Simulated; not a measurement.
# I2O2Br2, r2SCAN: a self-consistent calculation at fixed positions

Program: an electronic-structure code (development build), plane waves with its own PAW datasets. The cell matches entry 9009193 of the Crystallography Open Database, at 0.991 times its volume per atom.

## Input

Lengths are in Å, energies in eV and positions fractional. Keys for the starting density, mixing and convergence are left out.

```yaml
crystal:
  lattice:
    - [4.037091, 0.0, 0.0]
    - [0.0, 3.600379, 0.0]
    - [0.0, 0.0, 8.62356]
  atoms:
    - { symbol: I, position: [0.0, 0.5, 0.113] }
    - { symbol: I, position: [0.5, 0.0, 0.887] }
    - { symbol: O, position: [0.0, 0.0, 0.98] }
    - { symbol: O, position: [0.5, 0.5, 0.02] }
    - { symbol: Br, position: [0.0, 0.0, 0.336] }
    - { symbol: Br, position: [0.5, 0.5, 0.664] }
kpoints:
  mp_grid: { grid: [5, 5, 2], shift: [0.5, 0.5, 0.0] }
magnetization:
  spin_polarized: false
scf:
  occupations: { method: fermi_dirac }
  lower_state_search: "off"
hamiltonian:
  pseudopotentials: { kind: paw }
  xc: r2scan
basis:
  ecutwfc: 500
```

## Result

- Free energy: -21766.8267 eV per cell, -3627.8045 eV per atom (its zero depends on the PAW datasets)
- Energy extrapolated to zero smearing: -21766.7744 eV per cell
- Valence electrons: 60
- k-points at the start of the run: 18
- Spin: not polarised

Electrons near each atom are the smooth valence density's integral over a sphere (radii in Å: I 1.40, O 0.95, Br 1.40). The spheres may overlap, only waves up to 11 Å⁻¹ are summed, and the values aren't ionic charges.

| Atom | Electrons |
|---|---|
| I 1 | 15.28 |
| I 2 | 15.28 |
| O 3 | 5.77 |
| O 4 | 5.77 |
| Br 5 | 6.16 |
| Br 6 | 6.16 |

Long-wave Fourier components of the smooth valence density, as its integral over the cell times exp(-iG·r), in electrons:

| h k l | d, Å | Re | Im |
|---|---|---|---|
| 0 0 1 | 8.624 | 28.7 | 0.00 |
| 0 0 2 | 4.312 | 9.48 | 0.00 |
| 1 0 1 | 3.656 | 0.00 | -20.3 |
| 1 0 -1 | 3.656 | 0.00 | 20.3 |
| 0 1 1 | 3.322 | 0.00 | 9.47 |
| 0 1 -1 | 3.322 | 0.00 | -9.47 |
| 1 0 2 | 2.947 | 0.00 | -12.4 |
| 1 0 -2 | 2.947 | 0.00 | 12.4 |
| 0 0 3 | 2.874 | 3.07 | 0.00 |
| 0 1 2 | 2.764 | 0.00 | 24.8 |
| 0 1 -2 | 2.764 | 0.00 | -24.8 |
| 1 1 0 | 2.687 | -5.47 | 0.00 |
| 1 -1 0 | 2.687 | -5.47 | 0.00 |
| 1 1 1 | 2.565 | -7.35 | 0.00 |

This state isn't known to be the ground state.
